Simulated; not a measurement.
# SrSnHGaTa6Au2, r2SCAN: a self-consistent calculation at fixed positions

Program: an electronic-structure code (development build), plane waves with its own PAW datasets. The cell is a stack of two films. It was generated, and needn't be a real material.

## Input

Lengths are in Å, energies in eV and positions fractional. Keys for the starting density, mixing and convergence are left out.

```yaml
crystal:
  lattice:
    - [4.802883, 0.035321, 0.069544]
    - [-0.037899, -4.957859, 0.036004]
    - [0.145475, -0.070192, 10.338809]
  atoms:
    - { symbol: Sr, position: [0.723982, 0.063738, 0.288834] }
    - { symbol: Sn, position: [0.208801, 0.51127, 0.178528] }
    - { symbol: H, position: [0.721212, 0.002978, 0.059444] }
    - { symbol: Ga, position: [0.712742, 0.659333, 0.06009] }
    - { symbol: Ta, position: [0.896542, 0.589132, 0.607866] }
    - { symbol: Ta, position: [0.643083, 0.835218, 0.88437] }
    - { symbol: Ta, position: [0.893247, 0.095534, 0.605151] }
    - { symbol: Ta, position: [0.145835, 0.845226, 0.886132] }
    - { symbol: Ta, position: [0.394005, 0.336443, 0.741441] }
    - { symbol: Ta, position: [0.402031, 0.337154, 0.468439] }
    - { symbol: Au, position: [0.892251, 0.340473, 0.886885] }
    - { symbol: Au, position: [0.4035, 0.836335, 0.605691] }
kpoints:
  mp_grid: { grid: [4, 4, 2], shift: [0.5, 0.0, 0.0] }
magnetization:
  spin_polarized: false
scf:
  occupations: { method: fermi_dirac }
  lower_state_search: "off"
hamiltonian:
  pseudopotentials: { kind: paw }
  xc: r2scan
basis:
  ecutwfc: 500
```

## Result

- Free energy: -99383.5890 eV per cell, -8281.9658 eV per atom (its zero depends on the PAW datasets)
- Energy extrapolated to zero smearing: -99383.4136 eV per cell
- Valence electrons: 154
- k-points at the start of the run: 16
- Spin: not polarised

Electrons near each atom are the smooth valence density's integral over a sphere (radii in Å: Sr 1.40, Sn 1.40, H 0.66, Ga 1.40, Ta 1.40, Au 1.40). The spheres may overlap, only waves up to 11 Å⁻¹ are summed, and the values aren't ionic charges.

| Atom | Electrons |
|---|---|
| Sr 1 | 8.12 |
| Sn 2 | 12.19 |
| H 3 | 0.67 |
| Ga 4 | 12.99 |
| Ta 5 | 11.50 |
| Ta 6 | 12.12 |
| Ta 7 | 11.53 |
| Ta 8 | 11.54 |
| Ta 9 | 11.15 |
| Ta 10 | 11.14 |
| Au 11 | 18.17 |
| Au 12 | 18.25 |

Long-wave Fourier components of the smooth valence density, as its integral over the cell times exp(-iG·r), in electrons:

| h k l | d, Å | Re | Im |
|---|---|---|---|
| 0 0 1 | 10.335 | 2.12 | 38.3 |
| 0 0 2 | 5.167 | 8.17 | -10.3 |
| 0 1 0 | 4.957 | -9.95 | 7.02 |
| 1 0 0 | 4.801 | -2.05 | 8.98 |
| 0 1 1 | 4.495 | -12.5 | 17.6 |
| 0 1 -1 | 4.445 | -8.34 | 2.46 |
| 1 0 1 | 4.403 | 11.6 | 17.5 |
| 1 0 -1 | 4.307 | 15.6 | 12.1 |
| 0 1 2 | 3.603 | 17.8 | 17.2 |
| 1 0 2 | 3.569 | -8.09 | 17.0 |
| 0 1 -2 | 3.552 | -17.6 | 3.84 |
| 1 -1 0 | 3.475 | -7.07 | 14.7 |
| 1 0 -2 | 3.468 | 6.88 | 4.17 |
| 0 0 3 | 3.445 | -9.80 | 34.5 |

This state isn't known to be the ground state.
